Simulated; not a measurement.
# NdAg2In, PBE: a self-consistent calculation at fixed positions

Program: an electronic-structure code (development build), plane waves with its own PAW datasets. The cell is disordered. It was generated, and needn't be a real material.

## Input

Lengths are in Å, energies in eV and positions fractional. Keys for the starting density, mixing and convergence are left out.

```yaml
crystal:
  lattice:
    - [4.287727, 0.512048, 0.042868]
    - [-0.187461, 4.274877, 1.012709]
    - [-0.011629, -0.540836, 4.912384]
  atoms:
    - { symbol: Nd, position: [0.234488, 0.60879, 0.66466] }
    - { symbol: Ag, position: [0.843162, 0.105411, 0.91283] }
    - { symbol: Ag, position: [0.733201, 0.583254, 0.234377] }
    - { symbol: In, position: [0.343295, 0.135244, 0.233199] }
kpoints:
  mp_grid: { grid: [4, 4, 4], shift: [0.0, 0.0, 0.5] }
magnetization:
  spin_polarized: false
scf:
  occupations: { method: fermi_dirac }
  lower_state_search: "off"
hamiltonian:
  pseudopotentials: { kind: paw }
  xc: pbe
basis:
  ecutwfc: 420
```

## Result

- Free energy: -28108.1780 eV per cell, -7027.0445 eV per atom (its zero depends on the PAW datasets)
- Energy extrapolated to zero smearing: -28107.8326 eV per cell
- Valence electrons: 65
- k-points at the start of the run: 32
- Spin: not polarised

Electrons near each atom are the smooth valence density's integral over a sphere (radii in Å: Nd 1.40, Ag 1.40, In 1.40). The spheres may overlap, only waves up to 11 Å⁻¹ are summed, and the values aren't ionic charges.

| Atom | Electrons |
|---|---|
| Nd 1 | 11.54 |
| Ag 2 | 18.20 |
| Ag 3 | 18.18 |
| In 4 | 11.65 |

Long-wave Fourier components of the smooth valence density, as its integral over the cell times exp(-iG·r), in electrons:

| h k l | d, Å | Re | Im |
|---|---|---|---|
| 0 0 1 | 4.904 | 11.2 | -9.24 |
| 0 1 0 | 4.351 | -1.96 | -3.27 |
| 1 0 0 | 4.306 | 2.40 | 10.8 |
| 0 1 1 | 3.475 | 12.7 | -2.76 |
| 1 0 -1 | 3.260 | -1.50 | 3.43 |
| 1 0 1 | 3.212 | 12.1 | 23.8 |
| 1 1 0 | 3.185 | 3.17 | -3.09 |
| 0 1 -1 | 3.072 | 9.55 | -15.7 |
| 1 -1 0 | 2.950 | 3.81 | -0.27 |
| 1 1 1 | 2.773 | -11.2 | 19.9 |
| 1 -1 -1 | 2.639 | 26.8 | 18.2 |
| 1 1 -1 | 2.579 | 23.0 | -19.2 |
| 0 0 2 | 2.452 | -13.8 | 1.83 |
| 1 -1 1 | 2.429 | -20.8 | -5.37 |

This state isn't known to be the ground state.
